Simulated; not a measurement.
# MnCo3C, PBE +U: a self-consistent calculation at fixed positions

Program: an electronic-structure code (development build), plane waves with its own PAW datasets. The cell is a known structure type with other elements put in, at an estimated volume. It was generated, and needn't be a real material.

## Input

Lengths are in Å, energies in eV and positions fractional. Keys for the starting density, mixing and convergence are left out.

```yaml
crystal:
  lattice:
    - [3.647662, 0.0, 0.0]
    - [0.0, 3.647662, 0.0]
    - [0.0, 0.0, 3.647662]
  symmetry: { detect: false, time_reversal: true }
  atoms:
    - { symbol: Mn, position: [0.0, 0.0, 0.0], spin: 4.5 }
    - { symbol: Co, position: [0.0, 0.5, 0.5], spin: 3.0 }
    - { symbol: Co, position: [0.5, 0.0, 0.5], spin: 3.0 }
    - { symbol: Co, position: [0.5, 0.5, 0.0], spin: 3.0 }
    - { symbol: C, position: [0.5, 0.5, 0.5] }
kpoints:
  mp_grid: { grid: [5, 5, 5], shift: [0.5, 0.5, 0.5] }
magnetization:
  spin_polarized: true
scf:
  occupations: { method: fermi_dirac }
hamiltonian:
  pseudopotentials: { kind: paw }
  xc: pbe
  hubbard:
    sites: [{ species: Co, l: d, u: 6.12, j: 0.96 }]
    projectors: all-electron-ortho-atomic
basis:
  ecutwfc: 420
```

## Result

- Free energy: -19517.9635 eV per cell, -3903.5927 eV per atom (its zero depends on the PAW datasets)
- Energy extrapolated to zero smearing: -19517.9418 eV per cell
- Valence electrons: 70
- k-points at the start of the run: 63
- Spin: collinear
- Total spin moment of the cell: about 8.2 μB

Electrons near each atom are the smooth valence density's integral over a sphere (radii in Å: Mn 1.40, Co 1.39, C 1.06). The spheres may overlap, only waves up to 11 Å⁻¹ are summed, and the values aren't ionic charges. The spin moments are the program's own, from other spheres that don't overlap.

| Atom | Electrons | Spin moment, μB |
|---|---|---|
| Mn 1 | 14.73 | 3.44 |
| Co 2 | 17.70 | 1.52 |
| Co 3 | 17.70 | 1.52 |
| Co 4 | 17.80 | 1.26 |
| C 5 | 4.62 | -0.01 |

Long-wave Fourier components of the smooth valence density, as its integral over the cell times exp(-iG·r), in electrons:

| h k l | d, Å | Re | Im |
|---|---|---|---|
| 0 0 1 | 3.648 | -4.94 | 0.00 |
| 0 1 0 | 3.648 | -5.00 | 0.00 |
| 1 0 0 | 3.648 | -5.00 | 0.00 |
| 0 1 1 | 2.579 | -0.27 | 0.00 |
| 0 1 -1 | 2.579 | -0.27 | 0.00 |
| 1 0 1 | 2.579 | -0.27 | 0.00 |
| 1 0 -1 | 2.579 | -0.27 | 0.00 |
| 1 1 0 | 2.579 | -0.17 | 0.00 |
| 1 -1 0 | 2.579 | -0.17 | 0.00 |
| 1 1 1 | 2.106 | 36.5 | 0.00 |
| 1 1 -1 | 2.106 | 36.5 | 0.00 |
| 1 -1 1 | 2.106 | 36.5 | 0.00 |
| 1 -1 -1 | 2.106 | 36.5 | 0.00 |
| 0 0 2 | 1.824 | 34.2 | 0.00 |

This state isn't known to be the ground state.
